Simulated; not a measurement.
# In4Au4Y4, a composed functional: a self-consistent calculation at fixed positions

Program: an electronic-structure code (development build), plane waves with its own PAW datasets. The cell is a slab in vacuum. It was generated, and needn't be a real material.

## Input

Lengths are in Å, energies in eV and positions fractional. Keys for the starting density, mixing and convergence are left out.

```yaml
crystal:
  lattice:
    - [4.687978, 0.0, 0.0]
    - [0.34064, 7.834922, 0.0]
    - [0.0, 0.0, 16.218647]
  atoms:
    - { symbol: In, position: [0.573832, 0.837164, 0.119781] }
    - { symbol: In, position: [0.064114, 0.842628, 0.375346] }
    - { symbol: In, position: [0.075051, 0.333057, 0.207826] }
    - { symbol: In, position: [0.556449, 0.339206, 0.450632] }
    - { symbol: Au, position: [0.553119, 0.262501, 0.1261] }
    - { symbol: Au, position: [0.083471, 0.256764, 0.367973] }
    - { symbol: Au, position: [0.080605, 0.75743, 0.204326] }
    - { symbol: Au, position: [0.558419, 0.76871, 0.448679] }
    - { symbol: "Y", position: [0.071297, 0.044849, 0.039324] }
    - { symbol: "Y", position: [0.555219, 0.050295, 0.286218] }
    - { symbol: "Y", position: [0.085756, 0.538641, 0.041912] }
    - { symbol: "Y", position: [0.560718, 0.54434, 0.283815] }
kpoints:
  mp_grid: { grid: [4, 3, 1], shift: [0.5, 0.5, 0.0] }
magnetization:
  spin_polarized: false
scf:
  occupations: { method: fermi_dirac }
  lower_state_search: "off"
hamiltonian:
  pseudopotentials: { kind: paw }
  xc:
    exchange: { pbe: { weight: 1.0, kappa: 0.601, mu: 0.2024 } }
    correlation: pbe
basis:
  ecutwfc: 420
```

## Result

- Free energy: -90112.1684 eV per cell, -7509.3474 eV per atom (its zero depends on the PAW datasets)
- Energy extrapolated to zero smearing: -90112.0082 eV per cell
- Valence electrons: 172
- k-points at the start of the run: 6
- Spin: not polarised

Electrons near each atom are the smooth valence density's integral over a sphere (radii in Å: In 1.40, Au 1.40, Y 1.40). The spheres may overlap, only waves up to 11 Å⁻¹ are summed, and the values aren't ionic charges.

| Atom | Electrons |
|---|---|
| In 1 | 11.55 |
| In 2 | 11.51 |
| In 3 | 11.65 |
| In 4 | 11.39 |
| Au 5 | 17.83 |
| Au 6 | 17.87 |
| Au 7 | 17.85 |
| Au 8 | 17.77 |
| Y 9 | 8.70 |
| Y 10 | 8.77 |
| Y 11 | 8.67 |
| Y 12 | 8.76 |

Long-wave Fourier components of the smooth valence density, as its integral over the cell times exp(-iG·r), in electrons:

| h k l | d, Å | Re | Im |
|---|---|---|---|
| 0 0 1 | 16.219 | -4.55 | -111 |
| 0 0 2 | 8.109 | -2.99 | 0.36 |
| 0 1 0 | 7.835 | 1.06 | -1.04 |
| 0 1 1 | 7.055 | -0.56 | -5.84 |
| 0 1 -1 | 7.055 | 4.41 | -4.26 |
| 0 1 2 | 5.635 | 1.65 | 3.64 |
| 0 1 -2 | 5.635 | 1.69 | 0.69 |
| 0 0 3 | 5.406 | -11.7 | -39.6 |
| 1 0 0 | 4.684 | -3.41 | -6.82 |
| 1 0 1 | 4.500 | 4.56 | -8.40 |
| 1 0 -1 | 4.500 | 18.7 | -1.21 |
| 0 1 3 | 4.450 | 1.08 | -17.0 |
| 0 1 -3 | 4.450 | 11.8 | -3.16 |
| 1 1 0 | 4.099 | -1.55 | 1.67 |

This state isn't known to be the ground state.
